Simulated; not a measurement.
# TmK3O8V2, PBE: a self-consistent calculation at fixed positions

Program: an electronic-structure code (development build), plane waves with its own PAW datasets. The cell is disordered. It was generated, and needn't be a real material.

## Input

Lengths are in Å, energies in eV and positions fractional. Keys for the starting density, mixing and convergence are left out.

```yaml
crystal:
  lattice:
    - [6.335327, -0.703326, 0.178584]
    - [-0.53053, 6.532061, 0.830897]
    - [-0.194973, -0.661667, 5.989235]
  atoms:
    - { symbol: Tm, position: [0.718922, 0.080969, 0.314128] }
    - { symbol: K, position: [0.795718, 0.885216, 0.822224] }
    - { symbol: K, position: [0.982648, 0.495273, 0.556883] }
    - { symbol: O, position: [0.346268, 0.313734, 0.586432] }
    - { symbol: O, position: [0.906626, 0.275132, 0.933062] }
    - { symbol: O, position: [0.418377, 0.967136, 0.047972] }
    - { symbol: O, position: [0.868906, 0.752446, 0.224241] }
    - { symbol: O, position: [0.468951, 0.075157, 0.700105] }
    - { symbol: O, position: [0.732185, 0.491013, 0.214028] }
    - { symbol: O, position: [0.365637, 0.187769, 0.21515] }
    - { symbol: O, position: [0.106099, 0.129442, 0.602964] }
    - { symbol: V, position: [0.516341, 0.633986, 0.455835] }
    - { symbol: V, position: [0.583126, 0.382906, 0.879014] }
    - { symbol: K, position: [0.208498, 0.591036, 0.049699] }
kpoints:
  mp_grid: { grid: [3, 3, 3], shift: [0.5, 0.0, 0.5] }
magnetization:
  spin_polarized: false
scf:
  occupations: { method: fermi_dirac }
  lower_state_search: "off"
hamiltonian:
  pseudopotentials: { kind: paw }
  xc: pbe
basis:
  ecutwfc: 420
```

## Result

- Free energy: -27870.4905 eV per cell, -1990.7493 eV per atom (its zero depends on the PAW datasets)
- Energy extrapolated to zero smearing: -27870.0581 eV per cell
- Valence electrons: 124
- k-points at the start of the run: 14
- Spin: not polarised

Electrons near each atom are the smooth valence density's integral over a sphere (radii in Å: Tm 1.40, K 1.40, O 0.95, V 1.40). The spheres may overlap, only waves up to 11 Å⁻¹ are summed, and the values aren't ionic charges.

| Atom | Electrons |
|---|---|
| Tm 1 | 20.70 |
| K 2 | 7.93 |
| K 3 | 7.93 |
| O 4 | 5.34 |
| O 5 | 5.42 |
| O 6 | 5.33 |
| O 7 | 5.42 |
| O 8 | 5.32 |
| O 9 | 5.42 |
| O 10 | 5.29 |
| O 11 | 5.32 |
| V 12 | 11.66 |
| V 13 | 11.59 |
| K 14 | 7.88 |

Long-wave Fourier components of the smooth valence density, as its integral over the cell times exp(-iG·r), in electrons:

| h k l | d, Å | Re | Im |
|---|---|---|---|
| 0 1 0 | 6.490 | 1.77 | -16.6 |
| 1 0 0 | 6.266 | -18.5 | 24.4 |
| 0 0 1 | 6.027 | -4.29 | -11.1 |
| 1 -1 0 | 4.995 | -3.26 | 4.48 |
| 0 1 1 | 4.463 | 4.13 | -7.21 |
| 0 1 -1 | 4.371 | -6.81 | 8.30 |
| 1 0 1 | 4.369 | 15.2 | 2.33 |
| 1 0 -1 | 4.319 | -12.4 | -3.77 |
| 1 1 0 | 4.140 | -2.58 | 14.6 |
| 1 -1 -1 | 3.859 | -17.5 | -21.9 |
| 1 -1 1 | 3.833 | -2.83 | -1.29 |
| 1 1 1 | 3.446 | 15.1 | 1.69 |
| 1 1 -1 | 3.380 | -4.38 | 4.11 |
| 0 2 0 | 3.245 | 12.8 | -17.4 |

This state isn't known to be the ground state.
